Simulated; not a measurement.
# CdSnNa2S4, PBE: a self-consistent calculation at fixed positions

Program: an electronic-structure code (development build), plane waves with its own PAW datasets. The cell is disordered. It was generated, and needn't be a real material.

## Input

Lengths are in Å, energies in eV and positions fractional. Keys for the starting density, mixing and convergence are left out.

```yaml
crystal:
  lattice:
    - [6.333101, 0.516835, -0.417286]
    - [0.327017, 5.207608, 0.124228]
    - [-0.36487, 0.272323, 6.689827]
  atoms:
    - { symbol: Cd, position: [0.953059, 0.164166, 0.411561] }
    - { symbol: Sn, position: [0.792411, 0.137002, 0.837402] }
    - { symbol: Na, position: [0.452533, 0.258999, 0.415169] }
    - { symbol: Na, position: [0.508259, 0.678181, 0.943088] }
    - { symbol: S, position: [0.994154, 0.513062, 0.066472] }
    - { symbol: S, position: [0.258743, 0.794688, 0.289943] }
    - { symbol: S, position: [0.79662, 0.640439, 0.58977] }
    - { symbol: S, position: [0.190637, 0.332557, 0.766661] }
kpoints:
  mp_grid: { grid: [3, 4, 3], shift: [0.5, 0.5, 0.5] }
magnetization:
  spin_polarized: false
scf:
  occupations: { method: fermi_dirac }
  lower_state_search: "off"
hamiltonian:
  pseudopotentials: { kind: paw }
  xc: pbe
basis:
  ecutwfc: 420
```

## Result

- Free energy: -20859.9713 eV per cell, -2607.4964 eV per atom (its zero depends on the PAW datasets)
- Energy extrapolated to zero smearing: -20859.8748 eV per cell
- Valence electrons: 76
- k-points at the start of the run: 18
- Spin: not polarised

Electrons near each atom are the smooth valence density's integral over a sphere (radii in Å: Cd 1.40, Sn 1.40, Na 1.40, S 1.32). The spheres may overlap, only waves up to 11 Å⁻¹ are summed, and the values aren't ionic charges.

| Atom | Electrons |
|---|---|
| Cd 1 | 18.54 |
| Sn 2 | 11.97 |
| Na 3 | 8.21 |
| Na 4 | 8.17 |
| S 5 | 5.00 |
| S 6 | 5.06 |
| S 7 | 5.02 |
| S 8 | 5.04 |

Long-wave Fourier components of the smooth valence density, as the integral over the cell of the density times exp(-iG·r), in electrons:

| h k l | d, Å | Re | Im |
|---|---|---|---|
| 0 0 1 | 6.639 | -8.95 | 0.25 |
| 1 0 0 | 6.253 | 12.4 | 9.97 |
| 0 1 0 | 5.151 | 3.78 | -19.4 |
| 1 0 -1 | 4.869 | 0.33 | 5.19 |
| 1 1 0 | 4.305 | 14.4 | -8.32 |
| 1 0 1 | 4.290 | -19.1 | -3.26 |
| 0 1 1 | 4.234 | -9.09 | 14.2 |
| 0 1 -1 | 3.923 | -6.39 | 18.6 |
| 1 -1 0 | 3.712 | 1.61 | 20.6 |
| 1 1 -1 | 3.648 | 1.23 | 3.75 |
| 1 1 1 | 3.578 | -6.45 | -3.52 |
| 1 -1 -1 | 3.438 | -1.72 | 4.38 |
| 0 0 2 | 3.320 | 8.65 | 28.2 |
| 2 0 0 | 3.127 | 11.9 | 15.2 |

This state isn't known to be the ground state.
